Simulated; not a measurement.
# Ir4Nd2, PBE: a self-consistent calculation at fixed positions

Program: an electronic-structure code (development build), plane waves with its own PAW datasets. The cell is disordered. It was generated, and needn't be a real material.

## Input

Lengths are in Å, energies in eV and positions fractional. Keys for the starting density, mixing and convergence are left out.

```yaml
crystal:
  lattice:
    - [4.889236, 0.856311, -0.738875]
    - [0.06107, 5.058935, 0.824351]
    - [-0.724855, -0.486806, 5.135196]
  atoms:
    - { symbol: Ir, position: [0.909698, 0.005765, 0.681568] }
    - { symbol: Ir, position: [0.355544, 0.738411, 0.998522] }
    - { symbol: Ir, position: [0.690209, 0.378597, 0.329606] }
    - { symbol: Ir, position: [0.431251, 0.197991, 0.908393] }
    - { symbol: Nd, position: [0.198266, 0.602033, 0.461229] }
    - { symbol: Nd, position: [0.849317, 0.504878, 0.870397] }
kpoints:
  mp_grid: { grid: [4, 4, 4], shift: [0.5, 0.5, 0.5] }
magnetization:
  spin_polarized: false
scf:
  occupations: { method: fermi_dirac }
  lower_state_search: "off"
hamiltonian:
  pseudopotentials: { kind: paw }
  xc: pbe
basis:
  ecutwfc: 420
```

## Result

- Free energy: -62399.8690 eV per cell, -10399.9782 eV per atom (its zero depends on the PAW datasets)
- Energy extrapolated to zero smearing: -62399.4238 eV per cell
- Valence electrons: 96
- k-points at the start of the run: 32
- Spin: not polarised

Electrons near each atom are the smooth valence density's integral over a sphere (radii in Å: Ir 1.40, Nd 1.40). The spheres may overlap, only waves up to 11 Å⁻¹ are summed, and the values aren't ionic charges.

| Atom | Electrons |
|---|---|
| Ir 1 | 16.13 |
| Ir 2 | 16.33 |
| Ir 3 | 16.32 |
| Ir 4 | 16.04 |
| Nd 5 | 11.83 |
| Nd 6 | 11.94 |

Long-wave Fourier components of the smooth valence density, as the integral over the cell of the density times exp(-iG·r), in electrons:

| h k l | d, Å | Re | Im |
|---|---|---|---|
| 0 1 0 | 5.028 | -11.3 | -2.93 |
| 0 0 1 | 4.940 | 10.1 | 13.1 |
| 1 0 0 | 4.710 | -5.18 | 2.22 |
| 1 0 -1 | 4.107 | -18.5 | -20.1 |
| 1 1 0 | 3.805 | 20.5 | 4.44 |
| 0 1 1 | 3.751 | 2.49 | 17.9 |
| 0 1 -1 | 3.333 | 1.87 | -12.9 |
| 1 1 -1 | 3.283 | -3.65 | -2.35 |
| 1 -1 0 | 3.159 | -11.5 | -8.92 |
| 1 -1 -1 | 3.087 | -2.47 | -17.2 |
| 1 0 1 | 2.977 | -14.4 | -0.19 |
| 1 1 1 | 2.802 | -15.8 | -14.8 |
| 1 0 -2 | 2.536 | -7.91 | -8.34 |
| 0 2 0 | 2.514 | 0.54 | -3.81 |

This state isn't known to be the ground state. Spin polarisation was switched off, and a magnetic state may lie much lower.
